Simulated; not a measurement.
# Li3Sb, PBE: a self-consistent calculation at fixed positions

Program: an electronic-structure code (development build), plane waves with its own PAW datasets. The cell is strained, with displaced atoms. It was generated, and needn't be a real material.

## Input

Lengths are in Å, energies in eV and positions fractional. Keys for the starting density, mixing and convergence are left out.

```yaml
crystal:
  lattice:
    - [-0.117188, 3.440772, 3.337645]
    - [3.318997, -0.066962, 3.287419]
    - [3.299748, 3.371297, -0.047712]
  atoms:
    - { symbol: Li, position: [0.287178, 0.181268, 0.222142] }
    - { symbol: Li, position: [0.73233, 0.742253, 0.861642] }
    - { symbol: Sb, position: [0.043636, 0.91137, 0.064115] }
    - { symbol: Li, position: [0.488289, 0.506689, 0.510321] }
kpoints:
  mp_grid: { grid: [5, 5, 5], shift: [0.0, 0.0, 0.0] }
magnetization:
  spin_polarized: false
scf:
  occupations: { method: fermi_dirac }
  lower_state_search: "off"
hamiltonian:
  pseudopotentials: { kind: paw }
  xc: pbe
basis:
  ecutwfc: 420
```

## Result

- Free energy: -7100.6468 eV per cell, -1775.1617 eV per atom (its zero depends on the PAW datasets)
- Energy extrapolated to zero smearing: -7100.6454 eV per cell
- Valence electrons: 24
- k-points at the start of the run: 63
- Spin: not polarised

Electrons near each atom are the smooth valence density's integral over a sphere (radii in Å: Li 1.40, Sb 1.40). The spheres may overlap, only waves up to 11 Å⁻¹ are summed, and the values aren't ionic charges.

| Atom | Electrons |
|---|---|
| Li 1 | 2.72 |
| Li 2 | 2.71 |
| Sb 3 | 13.19 |
| Li 4 | 2.48 |

Long-wave Fourier components of the smooth valence density, as its integral over the cell times exp(-iG·r), in electrons:

| h k l | d, Å | Re | Im |
|---|---|---|---|
| 1 0 0 | 3.994 | 7.76 | -3.12 |
| 0 1 0 | 3.914 | 7.91 | 6.04 |
| 0 0 1 | 3.889 | 9.60 | -4.58 |
| 1 1 1 | 3.814 | 6.68 | -1.06 |
| 1 0 1 | 3.437 | 6.04 | -4.95 |
| 0 1 1 | 3.365 | 8.39 | 1.36 |
| 1 1 0 | 3.335 | 7.37 | 2.05 |
| 1 -1 0 | 2.454 | 9.48 | -6.07 |
| 1 0 -1 | 2.404 | 11.3 | 1.66 |
| 0 1 -1 | 2.394 | 8.49 | 7.39 |
| 2 1 1 | 2.393 | 11.2 | -3.07 |
| 1 1 2 | 2.358 | 9.50 | -4.29 |
| 1 2 1 | 2.335 | 10.3 | 3.14 |
| 2 0 1 | 2.092 | 1.73 | -4.96 |

This state isn't known to be the ground state.
